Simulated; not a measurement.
# Bi2O4I, PBEsol: a self-consistent calculation at fixed positions

Program: an electronic-structure code (development build), plane waves with its own PAW datasets. The cell is a crystal's, with a point defect. It was generated, and needn't be a real material.

## Input

Lengths are in Å, energies in eV and positions fractional. Keys for the starting density, mixing and convergence are left out.

```yaml
crystal:
  lattice:
    - [3.898467, -0.03344, 0.013202]
    - [-0.03344, 3.867579, -0.022541]
    - [0.03221, -0.054996, 9.512059]
  atoms:
    - { symbol: Bi, position: [0.553072, 0.596426, 0.740615] }
    - { symbol: Bi, position: [0.493678, 0.436908, 0.258917] }
    - { symbol: O, position: [0.445173, 0.079493, 0.854195] }
    - { symbol: O, position: [0.012842, 0.552923, 0.886302] }
    - { symbol: O, position: [0.532377, 0.037054, 0.128253] }
    - { symbol: O, position: [0.084683, 0.486791, 0.126872] }
    - { symbol: I, position: [0.945923, 0.013307, 0.482944] }
kpoints:
  mp_grid: { grid: [5, 5, 2], shift: [0.0, 0.0, 0.0] }
magnetization:
  spin_polarized: false
scf:
  occupations: { method: fermi_dirac, width: 0.1009 }
hamiltonian:
  pseudopotentials: { kind: paw }
  xc: pbesol
basis:
  ecutwfc: 420
```

## Result

- Free energy: -34149.3327 eV per cell, -4878.4761 eV per atom (its zero depends on the PAW datasets)
- Energy extrapolated to zero smearing: -34149.1985 eV per cell
- Valence electrons: 71
- k-points at the start of the run: 26
- Spin: not polarised

Electrons near each atom are the smooth valence density's integral over a sphere (radii in Å: Bi 1.40, O 0.95, I 1.40). The spheres may overlap, only waves up to 11 Å⁻¹ are summed, and the values aren't ionic charges.

| Atom | Electrons |
|---|---|
| Bi 1 | 12.66 |
| Bi 2 | 12.94 |
| O 3 | 5.39 |
| O 4 | 5.29 |
| O 5 | 5.44 |
| O 6 | 5.38 |
| I 7 | 15.10 |

Long-wave Fourier components of the smooth valence density, as its integral over the cell times exp(-iG·r), in electrons:

| h k l | d, Å | Re | Im |
|---|---|---|---|
| 0 0 1 | 9.511 | -1.24 | -1.66 |
| 0 0 2 | 4.756 | -9.63 | 2.58 |
| 1 0 0 | 3.898 | -7.82 | 3.30 |
| 0 1 0 | 3.867 | -5.16 | -1.58 |
| 1 0 1 | 3.615 | -11.7 | -7.06 |
| 1 0 -1 | 3.599 | -6.83 | -5.67 |
| 0 1 -1 | 3.597 | -2.25 | -0.60 |
| 0 1 1 | 3.568 | -20.3 | -0.32 |
| 0 0 3 | 3.171 | -20.4 | -3.93 |
| 1 0 2 | 3.025 | 26.5 | 4.30 |
| 0 1 -2 | 3.017 | 21.6 | -3.28 |
| 1 0 -2 | 3.005 | 26.2 | -1.41 |
| 0 1 2 | 2.983 | 22.0 | 0.30 |
| 1 -1 0 | 2.769 | 7.97 | 1.42 |

This state isn't known to be the ground state.
